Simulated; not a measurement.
# Cu2Rh4S8, a composed functional +U: a self-consistent calculation at fixed positions

Program: an electronic-structure code (development build), plane waves with its own PAW datasets. The cell is a known structure type with other elements put in, then strained and with its atoms displaced. It was generated, and needn't be a real material.

## Input

Lengths are in Å, energies in eV and positions fractional. Keys for the starting density, mixing and convergence are left out.

```yaml
crystal:
  lattice:
    - [-0.0055, 4.910049, 4.952946]
    - [4.658563, 0.180015, 4.76743]
    - [4.711531, 4.777501, 0.127047]
  atoms:
    - { symbol: Cu, position: [0.12624, 0.132081, 0.118154] }
    - { symbol: Cu, position: [0.877482, 0.874538, 0.869973] }
    - { symbol: Rh, position: [0.49992, 0.495526, 0.503476] }
    - { symbol: Rh, position: [0.9964, 0.500621, 0.498645] }
    - { symbol: Rh, position: [0.500476, 0.5064, 0.995302] }
    - { symbol: Rh, position: [0.497784, 0.006032, 0.489836] }
    - { symbol: S, position: [0.253565, 0.259014, 0.26092] }
    - { symbol: S, position: [0.279682, 0.743778, 0.742575] }
    - { symbol: S, position: [0.255664, 0.262634, 0.726638] }
    - { symbol: S, position: [0.744748, 0.276088, 0.74079] }
    - { symbol: S, position: [0.727666, 0.254697, 0.261352] }
    - { symbol: S, position: [0.742477, 0.74664, 0.743495] }
    - { symbol: S, position: [0.261063, 0.729764, 0.254271] }
    - { symbol: S, position: [0.750292, 0.744278, 0.27119] }
kpoints:
  mp_grid: { grid: [3, 4, 4], shift: [0.5, 0.5, 0.0] }
magnetization:
  spin_polarized: false
scf:
  occupations: { method: fermi_dirac }
  lower_state_search: "off"
hamiltonian:
  pseudopotentials: { kind: paw }
  xc: { exchange: r2scan, correlation: pbe }
  hubbard:
    projectors: all-electron-ortho-atomic
    sites:
      - { species: Cu, l: d, u_eff: 2.89 }
      - { species: Rh, l: d, u_eff: 2.11 }
basis:
  ecutwfc: 500
```

## Result

- Free energy: -46168.8537 eV per cell, -3297.7753 eV per atom (its zero depends on the PAW datasets)
- Energy extrapolated to zero smearing: -46168.7471 eV per cell
- Valence electrons: 154
- k-points at the start of the run: 24
- Spin: not polarised

Electrons near each atom are the smooth valence density's integral over a sphere (radii in Å: Cu 1.40, Rh 1.40, S 1.32). The spheres may overlap, only waves up to 11 Å⁻¹ are summed, and the values aren't ionic charges.

| Atom | Electrons |
|---|---|
| Cu 1 | 19.24 |
| Cu 2 | 19.20 |
| Rh 3 | 16.82 |
| Rh 4 | 16.89 |
| Rh 5 | 16.88 |
| Rh 6 | 16.90 |
| S 7 | 5.72 |
| S 8 | 5.72 |
| S 9 | 5.75 |
| S 10 | 5.77 |
| S 11 | 5.69 |
| S 12 | 5.67 |
| S 13 | 5.71 |
| S 14 | 5.74 |

Eigenvalues of the Hubbard occupation matrices (for one spin):

- Cu 1 3d: 0.95 0.96 0.97 0.98 0.98
- Cu 2 3d: 0.95 0.96 0.97 0.98 0.98
- Rh 3 4d: 0.57 0.57 0.95 0.96 0.97
- Rh 4 4d: 0.57 0.57 0.95 0.96 0.97
- Rh 5 4d: 0.57 0.57 0.96 0.96 0.97
- Rh 6 4d: 0.57 0.57 0.96 0.96 0.97

Long-wave Fourier components of the smooth valence density, as its integral over the cell times exp(-iG·r), in electrons:

| h k l | d, Å | Re | Im |
|---|---|---|---|
| 1 0 0 | 5.599 | -7.13 | -0.08 |
| 1 1 1 | 5.591 | 7.31 | 0.48 |
| 0 0 1 | 5.400 | -7.13 | 0.61 |
| 0 1 0 | 5.319 | -7.59 | -0.76 |
| 1 1 0 | 4.789 | -0.73 | -0.19 |
| 1 0 1 | 4.746 | 0.24 | -0.38 |
| 0 1 1 | 4.687 | -0.56 | 0.11 |
| 2 1 1 | 3.487 | -31.2 | 0.66 |
| 1 0 -1 | 3.371 | 30.7 | -1.43 |
| 1 1 2 | 3.353 | -30.6 | -2.98 |
| 1 2 1 | 3.328 | -30.6 | 1.31 |
| 1 -1 0 | 3.317 | 30.6 | -0.15 |
| 0 1 -1 | 3.266 | 30.4 | 1.09 |
| 2 1 0 | 2.940 | -42.0 | 0.59 |

This state isn't known to be the ground state.
